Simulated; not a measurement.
# KMg2Li2Ge2, r2SCAN: a self-consistent calculation at fixed positions

Program: an electronic-structure code (development build), plane waves with its own PAW datasets. The cell is a known structure type with other elements put in, at an estimated volume. It was generated, and needn't be a real material.

## Input

Lengths are in Å, energies in eV and positions fractional. Keys for the starting density, mixing and convergence are left out.

```yaml
crystal:
  lattice:
    - [2.350356, 4.070932, 0.0]
    - [-2.350356, 4.070932, 0.0]
    - [-2.350356, 1.356974, 8.916773]
  atoms:
    - { symbol: K, position: [0.0, 0.0, 0.0] }
    - { symbol: Mg, position: [0.86439, 0.27122, 0.59317] }
    - { symbol: Mg, position: [0.13561, 0.72878, 0.40683] }
    - { symbol: Li, position: [0.42941, 0.14118, 0.28823] }
    - { symbol: Li, position: [0.57059, 0.85882, 0.71177] }
    - { symbol: Ge, position: [0.7579, 0.4842, 0.2737] }
    - { symbol: Ge, position: [0.2421, 0.5158, 0.7263] }
kpoints:
  mp_grid: { grid: [5, 5, 2], shift: [0.0, 0.0, 0.0] }
magnetization:
  spin_polarized: false
scf:
  occupations: { method: fermi_dirac }
  lower_state_search: "off"
hamiltonian:
  pseudopotentials: { kind: paw }
  xc: r2scan
basis:
  ecutwfc: 500
```

## Result

- Free energy: -14413.3371 eV per cell, -2059.0482 eV per atom (its zero depends on the PAW datasets)
- Energy extrapolated to zero smearing: -14413.2893 eV per cell
- Valence electrons: 63
- k-points at the start of the run: 18
- Spin: not polarised

Electrons near each atom are the smooth valence density's integral over a sphere (radii in Å: K 1.40, Mg 1.40, Li 1.40, Ge 1.40). The spheres may overlap, only waves up to 11 Å⁻¹ are summed, and the values aren't ionic charges.

| Atom | Electrons |
|---|---|
| K 1 | 7.88 |
| Mg 2 | 8.85 |
| Mg 3 | 8.85 |
| Li 4 | 2.66 |
| Li 5 | 2.66 |
| Ge 6 | 12.86 |
| Ge 7 | 12.86 |

Long-wave Fourier components of the smooth valence density, as its integral over the cell times exp(-iG·r), in electrons:

| h k l | d, Å | Re | Im |
|---|---|---|---|
| 0 0 1 | 8.917 | -12.8 | 0.00 |
| 0 0 2 | 4.458 | -13.4 | 0.00 |
| 1 1 0 | 4.025 | 14.0 | 0.00 |
| 1 0 0 | 4.025 | 14.0 | 0.00 |
| 0 1 1 | 4.025 | 14.0 | 0.00 |
| 1 1 1 | 3.894 | -15.5 | 0.00 |
| 0 1 0 | 3.894 | -15.5 | 0.00 |
| 1 0 -1 | 3.894 | -15.5 | 0.00 |
| 1 0 1 | 3.477 | 11.1 | 0.00 |
| 1 1 -1 | 3.477 | 11.1 | 0.00 |
| 0 1 2 | 3.477 | 11.1 | 0.00 |
| 0 1 -1 | 3.240 | 6.29 | 0.00 |
| 1 1 2 | 3.240 | 6.29 | 0.00 |
| 1 0 -2 | 3.240 | 6.29 | 0.00 |

This state isn't known to be the ground state.
